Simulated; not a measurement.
# NBiCa3, PBE: a self-consistent calculation at fixed positions

Program: an electronic-structure code (development build), plane waves with its own PAW datasets. The cell is strained, with displaced atoms. It was generated, and needn't be a real material.

## Input

Lengths are in Å, energies in eV and positions fractional. Keys for the starting density, mixing and convergence are left out.

```yaml
crystal:
  lattice:
    - [4.913844, 0.015982, -0.033493]
    - [0.015982, 4.933437, 0.013947]
    - [-0.033493, 0.013947, 4.897268]
  atoms:
    - { symbol: "N", position: [0.483636, 0.508889, 0.534299] }
    - { symbol: Bi, position: [0.001441, 0.065325, 0.976138] }
    - { symbol: Ca, position: [8.3e-05, 0.52021, 0.483275] }
    - { symbol: Ca, position: [0.464386, 0.996444, 0.509891] }
    - { symbol: Ca, position: [0.517878, 0.503055, 0.990366] }
kpoints:
  mp_grid: { grid: [4, 4, 4], shift: [0.5, 0.0, 0.5] }
magnetization:
  spin_polarized: false
scf:
  occupations: { method: methfessel_paxton, width: 0.0202 }
  lower_state_search: "off"
hamiltonian:
  pseudopotentials: { kind: paw }
  xc: pbe
basis:
  ecutwfc: 420
```

## Result

- Free energy: -18235.9190 eV per cell, -3647.1838 eV per atom (its zero depends on the PAW datasets)
- Energy extrapolated to zero smearing: -18235.9190 eV per cell
- Valence electrons: 50
- k-points at the start of the run: 32
- Spin: not polarised

Electrons near each atom are the smooth valence density's integral over a sphere (radii in Å: N 1.02, Bi 1.40, Ca 1.40). The spheres may overlap, only waves up to 11 Å⁻¹ are summed, and the values aren't ionic charges.

| Atom | Electrons |
|---|---|
| N 1 | 4.74 |
| Bi 2 | 13.01 |
| Ca 3 | 8.53 |
| Ca 4 | 8.53 |
| Ca 5 | 8.59 |

Long-wave Fourier components of the smooth valence density, as its integral over the cell times exp(-iG·r), in electrons:

| h k l | d, Å | Re | Im |
|---|---|---|---|
| 0 1 0 | 4.933 | -1.55 | -3.13 |
| 1 0 0 | 4.913 | -0.40 | -1.44 |
| 0 0 1 | 4.897 | -0.62 | 2.88 |
| 1 1 0 | 3.493 | 6.38 | -5.14 |
| 1 0 -1 | 3.492 | 6.52 | 3.34 |
| 0 1 1 | 3.485 | 6.50 | -3.61 |
| 1 -1 0 | 3.470 | 6.30 | 1.60 |
| 0 1 -1 | 3.466 | 5.34 | -5.71 |
| 1 0 1 | 3.445 | 6.71 | 1.51 |
| 1 1 -1 | 2.851 | 18.7 | -5.51 |
| 1 -1 -1 | 2.850 | 20.0 | 1.30 |
| 1 1 1 | 2.836 | 19.8 | -0.92 |
| 1 -1 1 | 2.813 | 18.7 | 5.79 |
| 0 2 0 | 2.467 | 20.9 | -5.95 |

This state isn't known to be the ground state.
